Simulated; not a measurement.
# RuS4Cu2Ge, PBE: a self-consistent calculation at fixed positions

Program: an electronic-structure code (development build), plane waves with its own PAW datasets. The cell is a known structure type with other elements put in, then strained and with its atoms displaced. It was generated, and needn't be a real material.

## Input

Lengths are in Å, energies in eV and positions fractional. Keys for the starting density, mixing and convergence are left out.

```yaml
crystal:
  lattice:
    - [-0.042874, 5.48561, -0.0589]
    - [5.371851, -0.042874, 0.003719]
    - [2.660813, 2.779598, -5.51608]
  atoms:
    - { symbol: Ru, position: [0.994662, 0.995088, 0.016894] }
    - { symbol: S, position: [0.394434, 0.407324, 0.755552] }
    - { symbol: S, position: [0.619099, 0.14394, 0.260501] }
    - { symbol: S, position: [0.899988, 0.876155, 0.72625] }
    - { symbol: S, position: [0.137612, 0.58433, 0.283271] }
    - { symbol: Cu, position: [0.770947, 0.239678, 0.4779] }
    - { symbol: Cu, position: [0.238346, 0.743506, 0.515962] }
    - { symbol: Ge, position: [0.502227, 0.48134, 8.0e-06] }
kpoints:
  mp_grid: { grid: [4, 4, 4], shift: [0.0, 0.5, 0.5] }
magnetization:
  spin_polarized: false
scf:
  occupations: { method: fermi_dirac }
  lower_state_search: "off"
hamiltonian:
  pseudopotentials: { kind: paw }
  xc: pbe
basis:
  ecutwfc: 420
```

## Result

- Free energy: -27032.2362 eV per cell, -3379.0295 eV per atom (its zero depends on the PAW datasets)
- Energy extrapolated to zero smearing: -27032.1259 eV per cell
- Valence electrons: 92
- k-points at the start of the run: 32
- Spin: not polarised

Electrons near each atom are the smooth valence density's integral over a sphere (radii in Å: Ru 1.40, S 1.32, Cu 1.40, Ge 1.40). The spheres may overlap, only waves up to 11 Å⁻¹ are summed, and the values aren't ionic charges.

| Atom | Electrons |
|---|---|
| Ru 1 | 14.83 |
| S 2 | 5.46 |
| S 3 | 5.49 |
| S 4 | 5.42 |
| S 5 | 5.40 |
| Cu 6 | 18.73 |
| Cu 7 | 18.78 |
| Ge 8 | 13.17 |

Long-wave Fourier components of the smooth valence density, as its integral over the cell times exp(-iG·r), in electrons:

| h k l | d, Å | Re | Im |
|---|---|---|---|
| 0 0 1 | 5.487 | -10.6 | -2.04 |
| 1 0 1 | 4.948 | 0.63 | -0.28 |
| 1 0 0 | 4.864 | 4.47 | 0.03 |
| 0 1 0 | 4.827 | 0.10 | -1.51 |
| 0 1 1 | 4.822 | -5.02 | -3.00 |
| 1 -1 0 | 3.868 | -9.19 | 1.63 |
| 1 1 1 | 3.808 | -9.46 | -0.07 |
| 1 -1 1 | 3.185 | 50.7 | 6.87 |
| 1 1 2 | 3.149 | 47.0 | -9.51 |
| 1 -1 -1 | 3.138 | 48.1 | -14.0 |
| 1 1 0 | 3.108 | 50.1 | 13.1 |
| 1 0 2 | 3.074 | -2.42 | -1.78 |
| 0 1 -1 | 3.025 | 4.34 | -0.44 |
| 0 1 2 | 3.022 | 8.55 | -3.13 |

This state isn't known to be the ground state.
